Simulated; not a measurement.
# SnZrPt, r2SCAN: a self-consistent calculation at fixed positions

Program: an electronic-structure code (development build), plane waves with its own PAW datasets. The cell is a known structure type with other elements put in, at an estimated volume. It was generated, and needn't be a real material.

## Input

Lengths are in Å, energies in eV and positions fractional. Keys for the starting density, mixing and convergence are left out.

```yaml
crystal:
  lattice:
    - [0.0, 3.157939, 3.157939]
    - [3.157939, 0.0, 3.157939]
    - [3.157939, 3.157939, 0.0]
  atoms:
    - { symbol: Sn, position: [0.5, 0.5, 0.5] }
    - { symbol: Zr, position: [0.0, 0.0, 0.0] }
    - { symbol: Pt, position: [0.25, 0.25, 0.25] }
kpoints:
  mp_grid: { grid: [5, 5, 5], shift: [0.0, 0.0, 0.0] }
magnetization:
  spin_polarized: false
scf:
  occupations: { method: fermi_dirac }
  lower_state_search: "off"
hamiltonian:
  pseudopotentials: { kind: paw }
  xc: r2scan
basis:
  ecutwfc: 500
```

## Result

- Free energy: -22773.8928 eV per cell, -7591.2976 eV per atom (its zero depends on the PAW datasets)
- Energy extrapolated to zero smearing: -22773.8927 eV per cell
- Valence electrons: 44
- k-points at the start of the run: 10
- Spin: not polarised

Electrons near each atom are the smooth valence density's integral over a sphere (radii in Å: Sn 1.40, Zr 1.40, Pt 1.40). The spheres may overlap, only waves up to 11 Å⁻¹ are summed, and the values aren't ionic charges.

| Atom | Electrons |
|---|---|
| Sn 1 | 12.48 |
| Zr 2 | 10.05 |
| Pt 3 | 17.35 |

Long-wave Fourier components of the smooth valence density, as its integral over the cell times exp(-iG·r), in electrons:

| h k l | d, Å | Re | Im |
|---|---|---|---|
| 0 0 1 | 3.647 | -2.32 | -12.7 |
| 0 1 0 | 3.647 | -2.32 | -12.7 |
| 1 0 0 | 3.647 | -2.32 | -12.7 |
| 1 1 1 | 3.647 | -2.32 | 12.7 |
| 0 1 1 | 3.158 | 3.35 | 0.00 |
| 1 0 1 | 3.158 | 3.35 | 0.00 |
| 1 1 0 | 3.158 | 3.35 | 0.00 |
| 1 2 1 | 2.233 | 17.4 | 0.00 |
| 2 1 1 | 2.233 | 17.4 | 0.00 |
| 0 1 -1 | 2.233 | 17.4 | 0.00 |
| 1 0 -1 | 2.233 | 17.4 | 0.00 |
| 1 1 2 | 2.233 | 17.4 | 0.00 |
| 1 -1 0 | 2.233 | 17.4 | 0.00 |
| 0 1 2 | 1.904 | -2.02 | 5.66 |

This state isn't known to be the ground state.
